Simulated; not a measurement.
# Y4Pb2Cd2, r2SCAN: a self-consistent calculation at fixed positions

Program: an electronic-structure code (development build), plane waves with its own PAW datasets. The cell is a known structure type with other elements put in, then strained and with its atoms displaced. It was generated, and needn't be a real material.

## Input

Lengths are in Å, energies in eV and positions fractional. Keys for the starting density, mixing and convergence are left out.

```yaml
crystal:
  lattice:
    - [-6.123158, -0.007483, -0.052682]
    - [0.0397, -4.251572, 5.385938]
    - [0.049667, 4.080888, 5.251916]
  atoms:
    - { symbol: "Y", position: [0.77086, 0.323852, 0.014533] }
    - { symbol: "Y", position: [0.219088, 0.021865, 0.314865] }
    - { symbol: "Y", position: [0.708975, 0.95029, 0.685977] }
    - { symbol: "Y", position: [0.257051, 0.689611, 0.958462] }
    - { symbol: Pb, position: [0.748538, 0.756259, 0.230841] }
    - { symbol: Pb, position: [0.244873, 0.223414, 0.764155] }
    - { symbol: Cd, position: [0.00847, 0.493087, 0.481488] }
    - { symbol: Cd, position: [0.480957, 0.494123, 0.481739] }
kpoints:
  mp_grid: { grid: [3, 3, 3], shift: [0.0, 0.5, 0.0] }
magnetization:
  spin_polarized: false
scf:
  occupations: { method: fermi_dirac }
  lower_state_search: "off"
hamiltonian:
  pseudopotentials: { kind: paw }
  xc: r2scan
basis:
  ecutwfc: 500
```

## Result

- Free energy: -55816.9378 eV per cell, -6977.1172 eV per atom (its zero depends on the PAW datasets)
- Energy extrapolated to zero smearing: -55816.7885 eV per cell
- Valence electrons: 112
- k-points at the start of the run: 14
- Spin: not polarised

Electrons near each atom are the smooth valence density's integral over a sphere (radii in Å: Y 1.40, Pb 1.40, Cd 1.40). The spheres may overlap, only waves up to 11 Å⁻¹ are summed, and the values aren't ionic charges.

| Atom | Electrons |
|---|---|
| Y 1 | 8.64 |
| Y 2 | 8.65 |
| Y 3 | 8.66 |
| Y 4 | 8.67 |
| Pb 5 | 12.15 |
| Pb 6 | 12.13 |
| Cd 7 | 18.80 |
| Cd 8 | 18.78 |

Long-wave Fourier components of the smooth valence density, as its integral over the cell times exp(-iG·r), in electrons:

| h k l | d, Å | Re | Im |
|---|---|---|---|
| 0 1 0 | 6.662 | -23.8 | 0.58 |
| 0 0 1 | 6.457 | -23.0 | -2.61 |
| 1 0 0 | 6.122 | 0.59 | -3.30 |
| 0 1 1 | 5.316 | 37.8 | 5.98 |
| 1 -1 0 | 4.527 | 9.74 | 3.16 |
| 1 1 0 | 4.489 | -11.2 | -1.94 |
| 1 0 -1 | 4.471 | -8.84 | 6.27 |
| 1 0 1 | 4.415 | 10.3 | 0.50 |
| 0 1 -1 | 4.165 | 6.93 | -3.13 |
| 1 -1 -1 | 4.048 | -0.45 | 0.29 |
| 1 1 1 | 3.981 | 1.35 | -6.32 |
| 1 1 -1 | 3.448 | 18.1 | -1.48 |
| 1 -1 1 | 3.439 | -19.1 | -4.69 |
| 0 2 0 | 3.331 | 15.0 | 2.69 |

This state isn't known to be the ground state.
